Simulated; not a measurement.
# O24Sr8Hf8, r2SCAN: a self-consistent calculation at fixed positions

Program: an electronic-structure code (development build), plane waves with its own PAW datasets. The cell is a slab in vacuum. It was generated, and needn't be a real material.

## Input

Lengths are in Å, energies in eV and positions fractional. Keys for the starting density, mixing and convergence are left out.

```yaml
crystal:
  lattice:
    - [4.196696, 0.0, 0.0]
    - [-0.069036, -4.118139, 0.0]
    - [0.0, 0.0, 42.711291]
  atoms:
    - { symbol: O, position: [0.003214, 0.492358, 0.023923] }
    - { symbol: O, position: [0.057044, 0.491016, 0.123107] }
    - { symbol: O, position: [0.06544, 0.482973, 0.222233] }
    - { symbol: O, position: [0.083943, 0.509169, 0.32022] }
    - { symbol: O, position: [0.107474, 0.48899, 0.419389] }
    - { symbol: O, position: [0.137606, 0.49811, 0.51943] }
    - { symbol: O, position: [0.154476, 0.485363, 0.618545] }
    - { symbol: O, position: [0.187742, 0.491192, 0.71582] }
    - { symbol: O, position: [0.500934, 0.991361, 0.024976] }
    - { symbol: O, position: [0.546525, 0.005885, 0.124461] }
    - { symbol: O, position: [0.556104, 0.998439, 0.223947] }
    - { symbol: O, position: [0.57657, 0.986054, 0.320713] }
    - { symbol: O, position: [0.615207, 0.992759, 0.421797] }
    - { symbol: O, position: [0.631837, 0.002795, 0.51945] }
    - { symbol: O, position: [0.660624, 0.983507, 0.617342] }
    - { symbol: O, position: [0.683047, 0.995683, 0.717158] }
    - { symbol: O, position: [0.026153, 0.00752, 0.074869] }
    - { symbol: O, position: [0.043981, 0.012557, 0.174549] }
    - { symbol: O, position: [0.058588, 0.009539, 0.272682] }
    - { symbol: O, position: [0.08072, 0.004863, 0.37016] }
    - { symbol: O, position: [0.113034, 0.014208, 0.469574] }
    - { symbol: O, position: [0.133146, 0.9956, 0.569253] }
    - { symbol: O, position: [0.176661, 0.999906, 0.668581] }
    - { symbol: O, position: [0.194457, 0.9962, 0.765697] }
    - { symbol: Sr, position: [0.500008, 0.522771, 0.073874] }
    - { symbol: Sr, position: [0.533641, 0.513999, 0.172327] }
    - { symbol: Sr, position: [0.591993, 0.487777, 0.274407] }
    - { symbol: Sr, position: [0.589615, 0.493688, 0.370949] }
    - { symbol: Sr, position: [0.621405, 0.485878, 0.470322] }
    - { symbol: Sr, position: [0.64896, 0.488293, 0.569288] }
    - { symbol: Sr, position: [0.654615, 0.482796, 0.667313] }
    - { symbol: Sr, position: [0.70583, 0.499063, 0.76368] }
    - { symbol: Hf, position: [0.997619, 0.999085, 0.024248] }
    - { symbol: Hf, position: [0.028735, 0.020692, 0.121819] }
    - { symbol: Hf, position: [0.054316, 0.005342, 0.223636] }
    - { symbol: Hf, position: [0.086507, 0.001072, 0.321319] }
    - { symbol: Hf, position: [0.106066, 0.011178, 0.422363] }
    - { symbol: Hf, position: [0.138387, 0.998652, 0.517593] }
    - { symbol: Hf, position: [0.149922, 0.994743, 0.617728] }
    - { symbol: Hf, position: [0.169489, 0.99818, 0.717422] }
kpoints:
  mp_grid: { grid: [4, 5, 1], shift: [0.5, 0.0, 0.0] }
magnetization:
  spin_polarized: false
scf:
  occupations: { method: fermi_dirac }
  lower_state_search: "off"
hamiltonian:
  pseudopotentials: { kind: paw }
  xc: r2scan
basis:
  ecutwfc: 500
```

## Result

- Free energy: -168028.6259 eV per cell, -4200.7156 eV per atom (its zero depends on the PAW datasets)
- Energy extrapolated to zero smearing: -168028.6259 eV per cell
- Valence electrons: 432
- k-points at the start of the run: 10
- Spin: not polarised

Electrons near each atom are the smooth valence density's integral over a sphere (radii in Å: O 0.95, Sr 1.40, Hf 1.40). The spheres may overlap, only waves up to 11 Å⁻¹ are summed, and the values aren't ionic charges.

| Atom | Electrons |
|---|---|
| O 1 | 5.75 |
| O 2 | 5.80 |
| O 3 | 5.79 |
| O 4 | 5.79 |
| O 5 | 5.79 |
| O 6 | 5.78 |
| O 7 | 5.79 |
| O 8 | 5.79 |
| O 9 | 5.72 |
| O 10 | 5.76 |
| O 11 | 5.75 |
| O 12 | 5.76 |
| O 13 | 5.75 |
| O 14 | 5.75 |
| O 15 | 5.76 |
| O 16 | 5.76 |
| O 17 | 5.75 |
| O 18 | 5.71 |
| O 19 | 5.77 |
| O 20 | 5.72 |
| O 21 | 5.80 |
| O 22 | 5.73 |
| O 23 | 5.74 |
| O 24 | 5.63 |
| Sr 25 | 7.94 |
| Sr 26 | 7.93 |
| Sr 27 | 7.95 |
| Sr 28 | 7.93 |
| Sr 29 | 7.95 |
| Sr 30 | 7.93 |
| Sr 31 | 7.93 |
| Sr 32 | 7.92 |
| Hf 33 | 24.14 |
| Hf 34 | 24.48 |
| Hf 35 | 24.43 |
| Hf 36 | 24.44 |
| Hf 37 | 24.43 |
| Hf 38 | 24.36 |
| Hf 39 | 24.39 |
| Hf 40 | 24.48 |

Long-wave Fourier components of the smooth valence density, as its integral over the cell times exp(-iG·r), in electrons:

| h k l | d, Å | Re | Im |
|---|---|---|---|
| 0 0 1 | 42.711 | -80.5 | -69.8 |
| 0 0 2 | 21.356 | -10.0 | -84.1 |
| 0 0 3 | 14.237 | 32.4 | -46.1 |
| 0 0 4 | 10.678 | 25.3 | -5.53 |
| 0 0 5 | 8.542 | -8.96 | -5.33 |
| 0 0 6 | 7.119 | -8.00 | -20.8 |
| 0 0 7 | 6.102 | 20.5 | -32.4 |
| 0 0 8 | 5.339 | 35.6 | 1.34 |
| 0 0 9 | 4.746 | 16.9 | 17.3 |
| 0 0 10 | 4.271 | 39.0 | -151 |
| 1 0 0 | 4.196 | 124 | -80.1 |
| 1 0 1 | 4.176 | -2.74 | 0.80 |
| 1 0 -1 | 4.176 | -12.9 | 78.3 |
| 0 1 0 | 4.118 | 156 | -6.69 |

This state isn't known to be the ground state.
